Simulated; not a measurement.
# O3Sn2K2, PBE: a self-consistent calculation at fixed positions

Program: an electronic-structure code (development build), plane waves with its own PAW datasets. The cell is strained, with displaced atoms. It was generated, and needn't be a real material.

## Input

Lengths are in Å, energies in eV and positions fractional. Keys for the starting density, mixing and convergence are left out.

```yaml
crystal:
  lattice:
    - [3.072944, 1.777796, 4.890617]
    - [-3.077716, 1.779254, 4.893086]
    - [-0.001123, -3.549985, 4.889289]
  atoms:
    - { symbol: O, position: [0.004505, 0.00089, 0.507376] }
    - { symbol: O, position: [0.506309, 0.00019, 0.01018] }
    - { symbol: O, position: [0.999428, 0.508419, 0.02454] }
    - { symbol: Sn, position: [0.229405, 0.255669, 0.22661] }
    - { symbol: Sn, position: [0.768545, 0.713246, 0.80492] }
    - { symbol: K, position: [0.019866, 0.013014, 0.991984] }
    - { symbol: K, position: [0.456607, 0.529666, 0.49209] }
kpoints:
  mp_grid: { grid: [4, 4, 4], shift: [0.0, 0.0, 0.0] }
magnetization:
  spin_polarized: false
scf:
  occupations: { method: fermi_dirac }
  lower_state_search: "off"
hamiltonian:
  pseudopotentials: { kind: paw }
  xc: pbe
basis:
  ecutwfc: 420
```

## Result

- Free energy: -16828.0709 eV per cell, -2404.0101 eV per atom (its zero depends on the PAW datasets)
- Energy extrapolated to zero smearing: -16828.0706 eV per cell
- Valence electrons: 64
- k-points at the start of the run: 36
- Spin: not polarised

Electrons near each atom are the smooth valence density's integral over a sphere (radii in Å: O 0.95, Sn 1.40, K 1.40). The spheres may overlap, only waves up to 11 Å⁻¹ are summed, and the values aren't ionic charges.

| Atom | Electrons |
|---|---|
| O 1 | 5.59 |
| O 2 | 5.64 |
| O 3 | 5.81 |
| Sn 4 | 12.65 |
| Sn 5 | 12.39 |
| K 6 | 7.83 |
| K 7 | 7.83 |

Long-wave Fourier components of the smooth valence density, as its integral over the cell times exp(-iG·r), in electrons:

| h k l | d, Å | Re | Im |
|---|---|---|---|
| 0 1 0 | 5.010 | 2.78 | 0.65 |
| 0 0 1 | 5.007 | 10.7 | -1.50 |
| 1 0 0 | 5.006 | 8.39 | -2.65 |
| 1 1 1 | 4.891 | -21.4 | 0.14 |
| 1 1 0 | 4.313 | -13.0 | -2.58 |
| 0 1 1 | 4.311 | -12.9 | -0.01 |
| 1 0 1 | 4.309 | -12.1 | 3.55 |
| 0 1 -1 | 3.077 | 20.7 | 0.79 |
| 1 0 -1 | 3.075 | 21.9 | 2.50 |
| 1 -1 0 | 3.075 | 21.1 | 0.37 |
| 1 2 1 | 3.023 | 21.4 | -0.09 |
| 2 1 1 | 3.021 | 20.3 | 1.53 |
| 1 1 2 | 3.020 | 20.2 | 0.83 |
| 1 1 -1 | 2.622 | -16.1 | -2.65 |

This state isn't known to be the ground state.
